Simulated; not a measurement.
# S8Na4As4, r2SCAN: a self-consistent calculation at fixed positions

Program: an electronic-structure code (development build), plane waves with its own PAW datasets. The cell is strained, with displaced atoms. It was generated, and needn't be a real material.

## Input

Lengths are in Å, energies in eV and positions fractional. Keys for the starting density, mixing and convergence are left out.

```yaml
crystal:
  lattice:
    - [4.166239, 0.001172, 4.131605]
    - [-0.017752, 11.416426, 0.020985]
    - [-3.783637, 0.013551, 4.172666]
  atoms:
    - { symbol: S, position: [0.601772, 0.107941, 0.24394] }
    - { symbol: S, position: [0.413235, 0.617464, 0.307341] }
    - { symbol: S, position: [0.390349, 0.877941, 0.774301] }
    - { symbol: S, position: [0.552623, 0.389509, 0.691194] }
    - { symbol: Na, position: [0.518585, 0.127211, 0.684525] }
    - { symbol: Na, position: [0.494973, 0.634726, 0.809717] }
    - { symbol: Na, position: [0.505486, 0.847208, 0.269442] }
    - { symbol: Na, position: [0.484191, 0.403051, 0.243697] }
    - { symbol: S, position: [0.081144, 0.178356, 0.624899] }
    - { symbol: S, position: [0.988845, 0.652301, 0.863315] }
    - { symbol: S, position: [0.972271, 0.853684, 0.374059] }
    - { symbol: S, position: [0.020378, 0.357734, 0.13435] }
    - { symbol: As, position: [0.96061, 0.119704, 0.241284] }
    - { symbol: As, position: [0.02741, 0.629025, 0.304127] }
    - { symbol: As, position: [0.069189, 0.851393, 0.767912] }
    - { symbol: As, position: [0.925855, 0.388619, 0.720912] }
kpoints:
  mp_grid: { grid: [3, 2, 3], shift: [0.5, 0.5, 0.0] }
magnetization:
  spin_polarized: false
scf:
  occupations: { method: fermi_dirac }
  lower_state_search: "off"
hamiltonian:
  pseudopotentials: { kind: paw }
  xc: r2scan
basis:
  ecutwfc: 500
```

## Result

- Free energy: -32667.9577 eV per cell, -2041.7474 eV per atom (its zero depends on the PAW datasets)
- Energy extrapolated to zero smearing: -32667.9561 eV per cell
- Valence electrons: 144
- k-points at the start of the run: 9
- Spin: not polarised

Electrons near each atom are the smooth valence density's integral over a sphere (radii in Å: S 1.32, Na 1.40, As 1.40). The spheres may overlap, only waves up to 11 Å⁻¹ are summed, and the values aren't ionic charges.

| Atom | Electrons |
|---|---|
| S 1 | 5.43 |
| S 2 | 5.37 |
| S 3 | 5.74 |
| S 4 | 5.36 |
| Na 5 | 8.31 |
| Na 6 | 8.27 |
| Na 7 | 8.27 |
| Na 8 | 8.35 |
| S 9 | 5.22 |
| S 10 | 5.28 |
| S 11 | 5.27 |
| S 12 | 5.16 |
| As 13 | 13.95 |
| As 14 | 13.74 |
| As 15 | 14.54 |
| As 16 | 13.87 |

Long-wave Fourier components of the smooth valence density, as the integral over the cell of the density times exp(-iG·r), in electrons:

| h k l | d, Å | Re | Im |
|---|---|---|---|
| 0 1 0 | 11.416 | -4.68 | 5.45 |
| 1 0 0 | 5.862 | 19.4 | -1.50 |
| 0 2 0 | 5.708 | -6.91 | -0.42 |
| 0 0 1 | 5.627 | -8.39 | -0.69 |
| 1 1 0 | 5.215 | 15.0 | -1.30 |
| 1 -1 0 | 5.214 | -14.7 | -2.32 |
| 0 1 1 | 5.057 | -3.56 | 1.59 |
| 0 1 -1 | 5.038 | -1.68 | 5.02 |
| 1 0 1 | 4.153 | 1.63 | -1.18 |
| 1 2 0 | 4.090 | -5.42 | 3.17 |
| 1 -2 0 | 4.089 | -8.48 | 4.31 |
| 0 2 1 | 4.017 | -21.5 | -2.16 |
| 0 2 -1 | 3.998 | 22.1 | 6.54 |
| 1 0 -1 | 3.972 | -3.51 | 0.02 |

This state isn't known to be the ground state.
